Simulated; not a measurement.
# Tl2, PBE: a self-consistent calculation at fixed positions

Program: an electronic-structure code (development build), plane waves with its own PAW datasets. The system is an isolated atom, molecule or cluster in a periodic box.

## Input

Lengths are in Å, energies in eV and positions fractional. Keys for the starting density, mixing and convergence are left out.

```yaml
crystal:
  lattice:
    - [12.579278, 0.0, 0.0]
    - [0.0, 12.579278, 0.0]
    - [0.0, 0.0, 12.579278]
  atoms:
    - { symbol: Tl, position: [0.5, 0.5, 0.391240845], spin: 2.0 }
    - { symbol: Tl, position: [0.5, 0.5, 0.608759155], spin: 2.0 }
kpoints:
  mp_grid: { grid: [1, 1, 1], shift: [0.0, 0.0, 0.0] }
magnetization:
  spin_polarized: true
scf:
  occupations: { method: gaussian, width: 0.0145 }
hamiltonian:
  pseudopotentials: { kind: paw }
  xc: pbe
basis:
  ecutwfc: 420
```

## Result

- Free energy: -22885.2884 eV per cell, -11442.6442 eV per atom (its zero depends on the PAW datasets)
- Energy extrapolated to zero smearing: -22885.2884 eV per cell
- Valence electrons: 26
- k-points at the start of the run: 1
- Spin: collinear
- Total spin moment of the cell: about 2.0 μB

Electrons near each atom are the smooth valence density's integral over a sphere (radii in Å: Tl 1.40). The spheres may overlap, only waves up to 11 Å⁻¹ are summed, and the values aren't ionic charges. The spin moments are the program's own, from other spheres that don't overlap.

| Atom | Electrons | Spin moment, μB |
|---|---|---|
| Tl 1 | 11.20 | 0.15 |
| Tl 2 | 11.20 | 0.15 |

Long-wave Fourier components of the smooth valence density, as its integral over the cell times exp(-iG·r), in electrons:

| h k l | d, Å | Re | Im |
|---|---|---|---|
| 0 0 1 | 12.579 | -19.5 | 0.00 |
| 0 1 0 | 12.579 | -24.8 | 0.00 |
| 1 0 0 | 12.579 | -24.8 | 0.00 |
| 0 1 1 | 8.895 | 18.6 | 0.00 |
| 0 1 -1 | 8.895 | 18.6 | 0.00 |
| 1 0 1 | 8.895 | 18.6 | 0.00 |
| 1 0 -1 | 8.895 | 18.6 | 0.00 |
| 1 1 0 | 8.895 | 23.7 | 0.00 |
| 1 -1 0 | 8.895 | 23.7 | 0.00 |
| 1 1 1 | 7.263 | -17.8 | 0.00 |
| 1 1 -1 | 7.263 | -17.8 | 0.00 |
| 1 -1 1 | 7.263 | -17.8 | 0.00 |
| 1 -1 -1 | 7.263 | -17.8 | 0.00 |
| 0 0 2 | 6.290 | 4.74 | 0.00 |

This state isn't known to be the ground state.
